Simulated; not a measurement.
# Bi2Sn2, a composed functional: a self-consistent calculation at fixed positions

Program: an electronic-structure code (development build), plane waves with its own PAW datasets. The cell is a known structure type with other elements put in, then strained and with its atoms displaced. It was generated, and needn't be a real material.

## Input

Lengths are in Å, energies in eV and positions fractional. Keys for the starting density, mixing and convergence are left out.

```yaml
crystal:
  lattice:
    - [5.128313, 0.052943, 0.03826]
    - [0.052943, 5.120008, -0.001658]
    - [0.032744, -0.001419, 4.390729]
  atoms:
    - { symbol: Bi, position: [0.463786, 0.530444, 0.080991] }
    - { symbol: Sn, position: [0.991044, 0.535053, 0.455493] }
    - { symbol: Sn, position: [0.498119, 0.986601, 0.403644] }
    - { symbol: Bi, position: [0.996394, 0.981038, 0.024876] }
kpoints:
  mp_grid: { grid: [2, 2, 3], shift: [0, 0, 0] }
magnetization:
  spin_polarized: false
scf:
  occupations: { method: fermi_dirac }
hamiltonian:
  pseudopotentials: { kind: paw }
  xc:
    exchange: pbe
    correlation: pbe
    exx: [{ coeff: 0.234, omega: 0.634 }, { coeff: 0.104 }]
basis:
  ecutwfc: 420
```

## Result

The hybrid ran on the mesh above. Its free energy and density were then corrected to a 4×4×4 mesh, by adding the change that a PBE run showed between the two meshes.

- Free energy: -36851.3655 eV per cell, -9212.8414 eV per atom (its zero depends on the PAW datasets)
- Valence electrons: 58
- k-points at the start of the run: 8
- Spin: not polarised

Electrons near each atom are the smooth valence density's integral over a sphere (radii in Å: Bi 1.40, Sn 1.40). The spheres may overlap, only waves up to 11 Å⁻¹ are summed, and the values aren't ionic charges.

| Atom | Electrons |
|---|---|
| Bi 1 | 12.91 |
| Sn 2 | 12.18 |
| Sn 3 | 12.25 |
| Bi 4 | 12.83 |

Long-wave Fourier components of the smooth valence density, as its integral over the cell times exp(-iG·r), in electrons:

| h k l | d, Å | Re | Im |
|---|---|---|---|
| 1 0 0 | 5.127 | 0.25 | -1.87 |
| 0 1 0 | 5.119 | 0.37 | 6.98 |
| 0 0 1 | 4.390 | 1.30 | -15.8 |
| 1 1 0 | 3.661 | 0.17 | 2.32 |
| 1 -1 0 | 3.586 | -0.44 | 1.01 |
| 1 0 1 | 3.360 | -0.88 | 3.46 |
| 0 1 -1 | 3.334 | 0.14 | -0.18 |
| 0 1 1 | 3.331 | 4.07 | 0.24 |
| 1 0 -1 | 3.311 | 0.85 | -7.27 |
| 1 1 1 | 2.825 | 27.4 | 2.38 |
| 1 1 -1 | 2.798 | 26.7 | -1.07 |
| 1 -1 1 | 2.792 | 27.3 | 5.41 |
| 1 -1 -1 | 2.762 | 24.8 | 1.43 |
| 2 0 0 | 2.563 | 26.3 | 4.14 |

This state isn't known to be the ground state.
